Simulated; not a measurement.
# Sr4Cu2O6, r2SCAN: a self-consistent calculation at fixed positions

Program: an electronic-structure code (development build), plane waves with its own PAW datasets. The cell matches entry 2002247 of the Crystallography Open Database, at 1.028 times its volume per atom.

## Input

Lengths are in Å, energies in eV and positions fractional. Keys for the starting density, mixing and convergence are left out.

```yaml
crystal:
  lattice:
    - [-6.40329391, 1.97428167, 1.7587862]
    - [12.80658783, -3.94856333, 3.5175724]
    - [6.40329391, 1.97428167, -1.7587862]
  atoms:
    - { symbol: Sr, position: [0.5, 0.1762, 0.8524] }
    - { symbol: Sr, position: [0.5, 0.6762, 0.8524] }
    - { symbol: Sr, position: [0.5, 0.3238, 0.1476] }
    - { symbol: Sr, position: [0.5, 0.8238, 0.1476] }
    - { symbol: Cu, position: [0.5, 0.0, 0.5] }
    - { symbol: Cu, position: [0.5, 0.5, 0.5] }
    - { symbol: O, position: [0.5, 0.077, 0.654] }
    - { symbol: O, position: [0.5, 0.577, 0.654] }
    - { symbol: O, position: [0.5, 0.423, 0.346] }
    - { symbol: O, position: [0.5, 0.923, 0.346] }
    - { symbol: O, position: [0.0, 0.0, 0.0] }
    - { symbol: O, position: [0.0, 0.5, 0.0] }
kpoints:
  mp_grid: { grid: [7, 3, 5], shift: [0.5, 0.5, 0.5] }
magnetization:
  spin_polarized: true
scf:
  occupations: { method: fermi_dirac }
hamiltonian:
  pseudopotentials: { kind: paw }
  xc: r2scan
basis:
  ecutwfc: 500
```

## Result

- Free energy: -30906.4892 eV per cell, -2575.5408 eV per atom (its zero depends on the PAW datasets)
- Energy extrapolated to zero smearing: -30906.4648 eV per cell
- Valence electrons: 114
- k-points at the start of the run: 53
- Spin: collinear, with every site's spin moment under 0.01 μB

Electrons near each atom are the smooth valence density's integral over a sphere (radii in Å: Sr 1.40, Cu 1.40, O 0.95). The spheres may overlap, only waves up to 11 Å⁻¹ are summed, and the values aren't ionic charges.

| Atom | Electrons |
|---|---|
| Sr 1 | 8.10 |
| Sr 2 | 8.10 |
| Sr 3 | 8.10 |
| Sr 4 | 8.10 |
| Cu 5 | 19.00 |
| Cu 6 | 19.00 |
| O 7 | 5.65 |
| O 8 | 5.65 |
| O 9 | 5.65 |
| O 10 | 5.65 |
| O 11 | 5.69 |
| O 12 | 5.69 |

Long-wave Fourier components of the smooth valence density, as its integral over the cell times exp(-iG·r), in electrons:

| h k l | d, Å | Re | Im |
|---|---|---|---|
| 1 -2 -1 | 6.403 | 29.5 | 0.00 |
| 1 -2 0 | 3.773 | -18.8 | 0.00 |
| 0 0 1 | 3.773 | -18.8 | 0.00 |
| 0 2 0 | 3.392 | 38.5 | 0.00 |
| 1 0 -1 | 3.392 | 38.5 | 0.00 |
| 2 -4 -2 | 3.202 | 7.82 | 0.00 |
| 2 -4 -1 | 2.899 | -18.9 | 0.00 |
| 1 -2 -2 | 2.899 | -18.9 | 0.00 |
| 1 -4 -1 | 2.715 | 34.9 | 0.00 |
| 2 -2 -2 | 2.715 | 34.9 | 0.00 |
| 0 2 -1 | 2.627 | -51.1 | 0.00 |
| 1 0 0 | 2.627 | -51.1 | 0.00 |
| 1 -4 0 | 2.430 | -8.87 | 0.00 |
| 0 2 1 | 2.430 | -8.87 | 0.00 |

This state isn't known to be the ground state.
